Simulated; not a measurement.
# SBeO4, a composed functional: a self-consistent calculation at fixed positions

Program: an electronic-structure code (development build), plane waves with its own PAW datasets. The cell is strained, with displaced atoms. It was generated, and needn't be a real material.

## Input

Lengths are in Å, energies in eV and positions fractional. Keys for the starting density, mixing and convergence are left out.

```yaml
crystal:
  lattice:
    - [0.001291, 4.496272, 0.010866]
    - [4.511711, 0.001291, -0.035045]
    - [2.283429, 2.240432, -3.468282]
  atoms:
    - { symbol: S, position: [0.993727, 0.004952, 0.003537] }
    - { symbol: Be, position: [0.744587, 0.243108, 0.54029] }
    - { symbol: O, position: [0.337859, 0.974818, 0.767631] }
    - { symbol: O, position: [0.959697, 0.09099, 0.308184] }
    - { symbol: O, position: [0.862887, 0.238854, 0.763726] }
    - { symbol: O, position: [0.743159, 0.61909, 0.265083] }
kpoints:
  mp_grid: { grid: [5, 5, 5], shift: [0.5, 0.0, 0.0] }
magnetization:
  spin_polarized: false
scf:
  occupations: { method: cold, width: 0.0154 }
  lower_state_search: "off"
hamiltonian:
  pseudopotentials: { kind: paw }
  xc: { exchange: rpw86, correlation: pbe }
basis:
  ecutwfc: 420
```

## Result

- Free energy: -3303.0819 eV per cell, -550.5137 eV per atom (its zero depends on the PAW datasets)
- Energy extrapolated to zero smearing: -3303.0819 eV per cell
- Valence electrons: 32
- k-points at the start of the run: 63
- Spin: not polarised

Electrons near each atom are the smooth valence density's integral over a sphere (radii in Å: S 1.32, Be 1.31, O 0.95). The spheres may overlap, only waves up to 11 Å⁻¹ are summed, and the values aren't ionic charges.

| Atom | Electrons |
|---|---|
| S 1 | 9.19 |
| Be 2 | 6.05 |
| O 3 | 5.97 |
| O 4 | 5.87 |
| O 5 | 6.09 |
| O 6 | 5.95 |

Long-wave Fourier components of the smooth valence density, as the integral over the cell of the density times exp(-iG·r), in electrons:

| h k l | d, Å | Re | Im |
|---|---|---|---|
| 0 1 1 | 3.805 | 7.68 | 5.92 |
| 1 0 0 | 3.777 | 8.30 | 6.73 |
| 1 0 1 | 3.761 | 7.72 | -5.43 |
| 0 1 0 | 3.751 | 8.81 | -4.31 |
| 0 0 1 | 3.456 | 0.84 | 0.31 |
| 1 1 1 | 3.186 | 2.80 | 1.08 |
| 1 -1 0 | 3.184 | 1.99 | 0.03 |
| 1 -1 -1 | 2.358 | -0.26 | 9.37 |
| 1 1 2 | 2.351 | 2.13 | 11.1 |
| 1 1 0 | 2.333 | 4.15 | -9.56 |
| 1 -1 1 | 2.325 | -0.03 | -10.7 |
| 0 2 1 | 2.256 | -6.12 | -0.35 |
| 2 0 1 | 2.248 | -4.92 | -1.43 |
| 0 1 2 | 2.065 | -1.06 | 3.84 |

This state isn't known to be the ground state.
